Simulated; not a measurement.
# Ni2Bi4, PBE: a self-consistent calculation at fixed positions

Program: an electronic-structure code (development build), plane waves with its own PAW datasets. The cell is strained, with displaced atoms. It was generated, and needn't be a real material.

## Input

Lengths are in Å, energies in eV and positions fractional. Keys for the starting density, mixing and convergence are left out.

```yaml
crystal:
  lattice:
    - [-0.02198, 4.139992, -0.031337]
    - [6.369239, -2.104824, 0.01888]
    - [1.040618, 0.036248, -5.461224]
  atoms:
    - { symbol: Ni, position: [0.302142, 0.480983, 0.706245] }
    - { symbol: Ni, position: [0.772152, 0.528344, 0.319625] }
    - { symbol: Bi, position: [0.387395, 0.837031, 0.310652] }
    - { symbol: Bi, position: [0.545726, 0.180991, 0.675132] }
    - { symbol: Bi, position: [0.185199, 0.331587, 0.172972] }
    - { symbol: Bi, position: [0.849411, 0.628409, 0.793432] }
kpoints:
  mp_grid: { grid: [5, 3, 4], shift: [0.0, 0.0, 0.5] }
magnetization:
  spin_polarized: false
scf:
  occupations: { method: fermi_dirac }
  lower_state_search: "off"
hamiltonian:
  pseudopotentials: { kind: paw }
  xc: pbe
basis:
  ecutwfc: 420
```

## Result

- Free energy: -61264.2055 eV per cell, -10210.7009 eV per atom (its zero depends on the PAW datasets)
- Energy extrapolated to zero smearing: -61264.1541 eV per cell
- Valence electrons: 96
- k-points at the start of the run: 30
- Spin: not polarised

Electrons near each atom are the smooth valence density's integral over a sphere (radii in Å: Ni 1.38, Bi 1.40). The spheres may overlap, only waves up to 11 Å⁻¹ are summed, and the values aren't ionic charges.

| Atom | Electrons |
|---|---|
| Ni 1 | 18.11 |
| Ni 2 | 17.71 |
| Bi 3 | 12.78 |
| Bi 4 | 12.88 |
| Bi 5 | 12.93 |
| Bi 6 | 13.09 |

Long-wave Fourier components of the smooth valence density, as its integral over the cell times exp(-iG·r), in electrons:

| h k l | d, Å | Re | Im |
|---|---|---|---|
| 0 1 0 | 6.246 | -36.2 | -1.58 |
| 0 0 1 | 5.461 | -12.5 | 1.42 |
| 0 1 1 | 4.554 | 7.89 | -6.71 |
| 1 -1 0 | 3.945 | -1.06 | -7.74 |
| 1 0 0 | 3.914 | -10.1 | -4.05 |
| 0 1 -1 | 3.777 | -2.91 | 2.52 |
| 1 0 1 | 3.297 | 14.2 | -8.86 |
| 1 -1 -1 | 3.268 | 9.34 | 0.54 |
| 1 -1 1 | 3.133 | 3.04 | 9.97 |
| 0 2 0 | 3.123 | 12.8 | -1.71 |
| 1 0 -1 | 3.077 | 3.80 | 2.50 |
| 0 2 1 | 2.960 | 10.4 | 5.49 |
| 1 -2 0 | 2.956 | -23.0 | 7.58 |
| 1 1 0 | 2.916 | -16.4 | 0.19 |

This state isn't known to be the ground state.
